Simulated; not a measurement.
# PdLa2, PBE with spin-orbit coupling: a self-consistent calculation at fixed positions

Program: an electronic-structure code (development build), plane waves with its own PAW datasets. The cell is a known structure type with other elements put in, then strained and with its atoms displaced. It was generated, and needn't be a real material.

## Input

Lengths are in Å, energies in eV and positions fractional. Keys for the starting density, mixing and convergence are left out.

```yaml
crystal:
  lattice:
    - [0.006946, 3.670594, -0.035033]
    - [3.661655, 0.006946, 0.035309]
    - [1.774234, 1.898366, -6.260837]
  atoms:
    - { symbol: Pd, position: [0.01882, 0.97853, 0.987671], spin: 1, spin_axis: [0.26174, 0.28005, -0.92361] }
    - { symbol: La, position: [0.291341, 0.30968, 0.36224] }
    - { symbol: La, position: [0.668203, 0.664686, 0.67973] }
kpoints:
  mp_grid: { grid: [5, 5, 3], shift: [0.0, 0.5, 0.5] }
magnetization:
  noncollinear: true
  spin_orbit: true
scf:
  occupations: { method: fermi_dirac }
hamiltonian:
  pseudopotentials: { kind: paw_fr }
  xc: pbe
basis:
  ecutwfc: 420
```

## Result

- Free energy: -19486.4182 eV per cell, -6495.4727 eV per atom (its zero depends on the PAW datasets)
- Energy extrapolated to zero smearing: -19486.3684 eV per cell
- Valence electrons: 40
- k-points at the start of the run: 75
- Spin: spinor wavefunctions, with every site's spin moment under 0.01 μB

Electrons near each atom are the smooth valence density's integral over a sphere (radii in Å: Pd 1.40, La 1.40). The spheres may overlap, only waves up to 11 Å⁻¹ are summed, and the values aren't ionic charges.

| Atom | Electrons |
|---|---|
| Pd 1 | 17.08 |
| La 2 | 8.36 |
| La 3 | 8.38 |

Long-wave Fourier components of the smooth valence density, as its integral over the cell times exp(-iG·r), in electrons:

| h k l | d, Å | Re | Im |
|---|---|---|---|
| 0 0 1 | 6.259 | 7.08 | 2.48 |
| 1 0 1 | 3.540 | 7.25 | -0.53 |
| 0 1 0 | 3.532 | 8.50 | 1.42 |
| 1 0 0 | 3.504 | 9.20 | -2.01 |
| 0 1 1 | 3.496 | 7.54 | 3.01 |
| 0 0 2 | 3.130 | 8.57 | 2.80 |
| 1 0 2 | 2.782 | 17.7 | -0.53 |
| 0 1 -1 | 2.779 | 17.6 | 2.06 |
| 1 0 -1 | 2.730 | 16.8 | -0.43 |
| 0 1 2 | 2.726 | 16.8 | 1.86 |
| 1 1 1 | 2.597 | 16.0 | 1.40 |
| 1 -1 0 | 2.587 | 15.7 | -2.28 |
| 1 -1 1 | 2.414 | 6.86 | -1.44 |
| 1 1 0 | 2.399 | 6.13 | -0.53 |

This state isn't known to be the ground state.
